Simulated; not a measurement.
# Ta2Pb4Si6, r2SCAN: a self-consistent calculation at fixed positions

Program: an electronic-structure code (development build), plane waves with its own PAW datasets. The cell is a known structure type with other elements put in, then strained and with its atoms displaced. It was generated, and needn't be a real material.

## Input

Lengths are in Å, energies in eV and positions fractional. Keys for the starting density, mixing and convergence are left out.

```yaml
crystal:
  lattice:
    - [3.924759, -0.044948, 0.031556]
    - [-0.118048, 10.276508, -0.037576]
    - [0.049652, -0.022512, 6.029491]
  atoms:
    - { symbol: Ta, position: [0.993653, 0.606642, 0.00146] }
    - { symbol: Ta, position: [0.001983, 0.398825, 0.503512] }
    - { symbol: Pb, position: [0.497468, 0.032652, 0.998138] }
    - { symbol: Pb, position: [0.493011, 0.971875, 0.503404] }
    - { symbol: Pb, position: [0.991076, 0.285954, 0.00837] }
    - { symbol: Pb, position: [0.001385, 0.714825, 0.498039] }
    - { symbol: Si, position: [0.498397, 0.223422, 0.678652] }
    - { symbol: Si, position: [0.48803, 0.777338, 0.185967] }
    - { symbol: Si, position: [0.505465, 0.430379, 0.168481] }
    - { symbol: Si, position: [0.501278, 0.569825, 0.664933] }
    - { symbol: Si, position: [0.993441, 0.127506, 0.349864] }
    - { symbol: Si, position: [0.991062, 0.870613, 0.843413] }
kpoints:
  mp_grid: { grid: [5, 2, 3], shift: [0.0, 0.0, 0.0] }
magnetization:
  spin_polarized: false
scf:
  occupations: { method: fermi_dirac }
  lower_state_search: "off"
hamiltonian:
  pseudopotentials: { kind: paw }
  xc: r2scan
basis:
  ecutwfc: 500
```

## Result

- Free energy: -71398.3400 eV per cell, -5949.8617 eV per atom (its zero depends on the PAW datasets)
- Energy extrapolated to zero smearing: -71398.2573 eV per cell
- Valence electrons: 106
- k-points at the start of the run: 16
- Spin: not polarised

Electrons near each atom are the smooth valence density's integral over a sphere (radii in Å: Ta 1.40, Pb 1.40, Si 1.40). The spheres may overlap, only waves up to 11 Å⁻¹ are summed, and the values aren't ionic charges.

| Atom | Electrons |
|---|---|
| Ta 1 | 10.93 |
| Ta 2 | 10.94 |
| Pb 3 | 12.24 |
| Pb 4 | 12.27 |
| Pb 5 | 12.30 |
| Pb 6 | 12.31 |
| Si 7 | 3.22 |
| Si 8 | 3.24 |
| Si 9 | 3.34 |
| Si 10 | 3.34 |
| Si 11 | 3.28 |
| Si 12 | 3.27 |

Long-wave Fourier components of the smooth valence density, as its integral over the cell times exp(-iG·r), in electrons:

| h k l | d, Å | Re | Im |
|---|---|---|---|
| 0 1 0 | 10.274 | 0.30 | 0.01 |
| 0 0 1 | 6.029 | -0.28 | -0.25 |
| 0 1 -1 | 5.216 | 0.66 | -10.7 |
| 0 1 1 | 5.184 | -0.53 | -9.81 |
| 0 2 0 | 5.137 | 4.04 | -0.64 |
| 0 2 -1 | 3.924 | -1.09 | -12.0 |
| 1 0 0 | 3.924 | 13.0 | 0.23 |
| 0 2 1 | 3.897 | -0.30 | -10.2 |
| 1 -1 0 | 3.694 | -30.0 | -1.30 |
| 1 1 0 | 3.638 | -28.8 | -0.28 |
| 0 3 0 | 3.425 | 26.1 | -1.01 |
| 1 0 1 | 3.313 | -0.03 | 0.50 |
| 1 0 -1 | 3.264 | 0.03 | 1.77 |
| 1 -1 1 | 3.175 | 2.81 | 3.25 |

This state isn't known to be the ground state.
